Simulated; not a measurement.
# Ni2O2, r2SCAN: a self-consistent calculation at fixed positions

Program: an electronic-structure code (development build), plane waves with its own PAW datasets. The cell is a known structure type with other elements put in, at an estimated volume. It was generated, and needn't be a real material.

## Input

Lengths are in Å, energies in eV and positions fractional. Keys for the starting density, mixing and convergence are left out.

```yaml
crystal:
  lattice:
    - [2.01858779, 2.01858779, 0.0]
    - [-2.01858779, 2.01858779, 0.0]
    - [0.0, 0.0, 4.03717559]
  atoms:
    - { symbol: Ni, position: [0.0, 0.0, 0.0], spin: 2.0 }
    - { symbol: Ni, position: [0.5, 0.5, 0.5], spin: 2.0 }
    - { symbol: O, position: [0.0, 0.0, 0.5] }
    - { symbol: O, position: [0.5, 0.5, 0.0] }
kpoints:
  mp_grid: { grid: [6, 6, 5], shift: [0.0, 0.0, 0.5] }
magnetization:
  spin_polarized: true
scf:
  occupations: { method: fermi_dirac, width: 0.0219 }
hamiltonian:
  pseudopotentials: { kind: paw }
  xc: r2scan
basis:
  ecutwfc: 500
```

## Result

- Free energy: -12826.5501 eV per cell, -3206.6375 eV per atom (its zero depends on the PAW datasets)
- Energy extrapolated to zero smearing: -12826.5501 eV per cell
- Valence electrons: 48
- k-points at the start of the run: 30
- Spin: collinear
- Total spin moment of the cell: about 4.0 μB

Electrons near each atom are the smooth valence density's integral over a sphere (radii in Å: Ni 1.38, O 0.95). The spheres may overlap, only waves up to 11 Å⁻¹ are summed, and the values aren't ionic charges. The spin moments are the program's own, from other spheres that don't overlap.

| Atom | Electrons | Spin moment, μB |
|---|---|---|
| Ni 1 | 17.97 | 1.65 |
| Ni 2 | 17.97 | 1.65 |
| O 3 | 5.87 | 0.30 |
| O 4 | 5.87 | 0.30 |

Long-wave Fourier components of the smooth valence density, as its integral over the cell times exp(-iG·r), in electrons:

| h k l | d, Å | Re | Im |
|---|---|---|---|
| 0 1 1 | 2.331 | 16.2 | 0.00 |
| 0 1 -1 | 2.331 | 16.2 | 0.00 |
| 1 0 1 | 2.331 | 16.2 | 0.00 |
| 1 0 -1 | 2.331 | 16.2 | 0.00 |
| 0 0 2 | 2.019 | 27.3 | 0.00 |
| 1 1 0 | 2.019 | 27.3 | 0.00 |
| 1 -1 0 | 2.019 | 27.3 | 0.00 |
| 1 1 2 | 1.427 | 18.0 | 0.00 |
| 1 1 -2 | 1.427 | 18.0 | 0.00 |
| 1 -1 2 | 1.427 | 18.0 | 0.00 |
| 1 -1 -2 | 1.427 | 18.0 | 0.00 |
| 0 2 0 | 1.427 | 18.0 | 0.00 |
| 2 0 0 | 1.427 | 18.0 | 0.00 |
| 0 1 3 | 1.217 | 9.56 | 0.00 |

This state isn't known to be the ground state.
